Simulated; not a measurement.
# YbMn2Si2, PBE: a self-consistent calculation at fixed positions

Program: an electronic-structure code (development build), plane waves with its own PAW datasets. The cell is a known structure type with other elements put in, then strained and with its atoms displaced. It was generated, and needn't be a real material.

## Input

Lengths are in Å, energies in eV and positions fractional. Keys for the starting density, mixing and convergence are left out.

```yaml
crystal:
  lattice:
    - [0.015608, 4.067247, -0.042201]
    - [4.0756, 0.015608, -0.046924]
    - [2.098991, 2.089442, -4.632115]
  atoms:
    - { symbol: Yb, position: [0.00168, 0.998346, 0.99825] }
    - { symbol: Mn, position: [0.74821, 0.262405, 0.502404] }
    - { symbol: Mn, position: [0.247703, 0.747151, 0.498751] }
    - { symbol: Si, position: [0.354536, 0.359839, 0.296226] }
    - { symbol: Si, position: [0.658235, 0.649204, 0.698904] }
kpoints:
  mp_grid: { grid: [5, 5, 4], shift: [0.0, 0.0, 0.0] }
magnetization:
  spin_polarized: false
scf:
  occupations: { method: fermi_dirac }
  lower_state_search: "off"
hamiltonian:
  pseudopotentials: { kind: paw }
  xc: pbe
basis:
  ecutwfc: 420
```

## Result

- Free energy: -22865.8597 eV per cell, -4573.1719 eV per atom (its zero depends on the PAW datasets)
- Energy extrapolated to zero smearing: -22865.7106 eV per cell
- Valence electrons: 62
- k-points at the start of the run: 51
- Spin: not polarised

Electrons near each atom are the smooth valence density's integral over a sphere (radii in Å: Yb 1.40, Mn 1.40, Si 1.40). The spheres may overlap, only waves up to 11 Å⁻¹ are summed, and the values aren't ionic charges.

| Atom | Electrons |
|---|---|
| Yb 1 | 22.06 |
| Mn 2 | 15.20 |
| Mn 3 | 15.21 |
| Si 4 | 4.02 |
| Si 5 | 4.07 |

Long-wave Fourier components of the smooth valence density, as its integral over the cell times exp(-iG·r), in electrons:

| h k l | d, Å | Re | Im |
|---|---|---|---|
| 0 0 1 | 4.586 | -7.03 | 0.29 |
| 0 1 1 | 3.756 | 17.8 | 0.37 |
| 1 0 1 | 3.746 | 16.0 | 0.06 |
| 0 1 0 | 3.692 | 15.0 | 0.29 |
| 1 0 0 | 3.689 | 16.3 | -0.11 |
| 1 1 1 | 2.889 | -2.38 | 0.49 |
| 1 -1 0 | 2.868 | -2.40 | -1.25 |
| 1 1 2 | 2.479 | 32.1 | -0.11 |
| 0 1 2 | 2.473 | 14.2 | 0.52 |
| 1 0 2 | 2.468 | 15.9 | 0.15 |
| 1 -1 -1 | 2.433 | 31.6 | 0.40 |
| 1 -1 1 | 2.430 | 31.8 | 0.57 |
| 1 0 -1 | 2.420 | 15.3 | -0.36 |
| 0 1 -1 | 2.419 | 15.7 | -0.07 |

This state isn't known to be the ground state.
